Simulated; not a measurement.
# La2Ag2Ga6, r2SCANh: a self-consistent calculation at fixed positions

Program: an electronic-structure code (development build), plane waves with its own PAW datasets. The cell is a known structure type with other elements put in, at an estimated volume. It was generated, and needn't be a real material.

## Input

Lengths are in Å, energies in eV and positions fractional. Keys for the starting density, mixing and convergence are left out.

```yaml
crystal:
  lattice:
    - [0.0, 4.409253, 0.0]
    - [6.191758, -2.204626, 0.0]
    - [3.134744, 0.0, -8.237548]
  atoms:
    - { symbol: La, position: [0.0, 0.0, 0.5] }
    - { symbol: La, position: [0.0, 0.0, 0.0] }
    - { symbol: Ag, position: [0.3893, 0.7786, 0.8058] }
    - { symbol: Ag, position: [0.6107, 0.2214, 0.1942] }
    - { symbol: Ga, position: [0.7504, 0.5008, 0.875] }
    - { symbol: Ga, position: [0.2496, 0.4992, 0.125] }
    - { symbol: Ga, position: [0.25, 0.5, 0.6249] }
    - { symbol: Ga, position: [0.75, 0.5, 0.3751] }
    - { symbol: Ga, position: [0.389, 0.778, 0.3053] }
    - { symbol: Ga, position: [0.611, 0.222, 0.6947] }
kpoints:
  mp_grid: { grid: [3, 2, 1], shift: [0, 0, 0] }
magnetization:
  spin_polarized: false
scf:
  occupations: { method: fermi_dirac }
hamiltonian:
  pseudopotentials: { kind: paw }
  xc: r2scanh
basis:
  ecutwfc: 500
```

## Result

The hybrid ran on the mesh above. Its free energy and density were then corrected to a 5×3×3 mesh, by adding the change that an r2SCAN run showed between the two meshes.

- Free energy: -50480.3459 eV per cell, -5048.0346 eV per atom (its zero depends on the PAW datasets)
- Valence electrons: 138
- k-points at the start of the run: 4
- Spin: not polarised

Electrons near each atom are the smooth valence density's integral over a sphere (radii in Å: La 1.40, Ag 1.40, Ga 1.40). The spheres may overlap, only waves up to 11 Å⁻¹ are summed, and the values aren't ionic charges.

| Atom | Electrons |
|---|---|
| La 1 | 8.06 |
| La 2 | 8.07 |
| Ag 3 | 18.20 |
| Ag 4 | 18.20 |
| Ga 5 | 11.91 |
| Ga 6 | 11.91 |
| Ga 7 | 11.92 |
| Ga 8 | 11.92 |
| Ga 9 | 12.05 |
| Ga 10 | 12.05 |

Long-wave Fourier components of the smooth valence density, as its integral over the cell times exp(-iG·r), in electrons:

| h k l | d, Å | Re | Im |
|---|---|---|---|
| 0 0 1 | 8.238 | 3.95 | 0.00 |
| 0 1 1 | 5.805 | -9.14 | 0.00 |
| 0 1 0 | 5.787 | -20.2 | 0.00 |
| 1 -1 0 | 4.120 | -27.4 | 0.00 |
| 1 0 0 | 4.120 | -27.4 | 0.00 |
| 0 0 2 | 4.119 | -27.3 | 0.00 |
| 0 1 2 | 4.118 | -27.7 | 0.00 |
| 0 1 -1 | 4.099 | 9.22 | 0.00 |
| 1 -1 -1 | 3.887 | 2.91 | 0.00 |
| 1 0 1 | 3.887 | 2.91 | 0.00 |
| 1 0 -1 | 3.511 | -7.12 | 0.00 |
| 1 -1 1 | 3.511 | -7.10 | 0.00 |
| 1 0 2 | 3.117 | 15.5 | 0.00 |
| 1 -1 -2 | 3.117 | 15.5 | 0.00 |

This state isn't known to be the ground state.
